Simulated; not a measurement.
# AsH3, r2SCAN: a self-consistent calculation at fixed positions

Program: an electronic-structure code (development build), plane waves with its own PAW datasets. The system is an isolated atom, molecule or cluster in a periodic box.

## Input

Lengths are in Å, energies in eV and positions fractional. Keys for the starting density, mixing and convergence are left out.

```yaml
crystal:
  lattice:
    - [12.364343, 0.0, 0.0]
    - [0.0, 11.954661, 0.0]
    - [0.0, 0.0, 12.098746]
  atoms:
    - { symbol: As, position: [0.491012911, 0.534787328, 0.471726953] }
    - { symbol: H, position: [0.420393901, 0.565199363, 0.57037743] }
    - { symbol: H, position: [0.439576, 0.434800637, 0.42962257] }
    - { symbol: H, position: [0.579606099, 0.47432013, 0.546585369] }
kpoints:
  mp_grid: { grid: [1, 1, 1], shift: [0.0, 0.0, 0.0] }
magnetization:
  spin_polarized: false
scf:
  occupations: { method: fermi_dirac }
  lower_state_search: "off"
hamiltonian:
  pseudopotentials: { kind: paw }
  xc: r2scan
basis:
  ecutwfc: 500
```

## Result

- Free energy: -4911.8048 eV per cell, -1227.9512 eV per atom (its zero depends on the PAW datasets)
- Energy extrapolated to zero smearing: -4911.8048 eV per cell
- Valence electrons: 18
- k-points at the start of the run: 1
- Spin: not polarised

Electrons near each atom are the smooth valence density's integral over a sphere (radii in Å: As 1.40, H 0.66). The spheres may overlap, only waves up to 11 Å⁻¹ are summed, and the values aren't ionic charges.

| Atom | Electrons |
|---|---|
| As 1 | 14.48 |
| H 2 | 0.69 |
| H 3 | 0.75 |
| H 4 | 0.65 |

Long-wave Fourier components of the smooth valence density, as its integral over the cell times exp(-iG·r), in electrons:

| h k l | d, Å | Re | Im |
|---|---|---|---|
| 1 0 0 | 12.364 | -17.2 | -1.16 |
| 0 0 1 | 12.099 | -17.0 | -2.31 |
| 0 1 0 | 11.955 | -16.9 | 3.03 |
| 1 0 1 | 8.648 | 16.1 | 3.36 |
| 1 0 -1 | 8.648 | 16.5 | -1.24 |
| 1 1 0 | 8.594 | 16.4 | -1.89 |
| 1 -1 0 | 8.594 | 15.9 | 3.99 |
| 0 1 1 | 8.504 | 16.3 | -0.72 |
| 0 1 -1 | 8.504 | 15.7 | -5.06 |
| 1 1 1 | 7.007 | -15.7 | -0.19 |
| 1 1 -1 | 7.007 | -15.4 | 3.88 |
| 1 -1 1 | 7.007 | -14.5 | -6.06 |
| 1 -1 -1 | 7.007 | -15.6 | -1.48 |
| 2 0 0 | 6.182 | 15.0 | 2.10 |

This state isn't known to be the ground state.
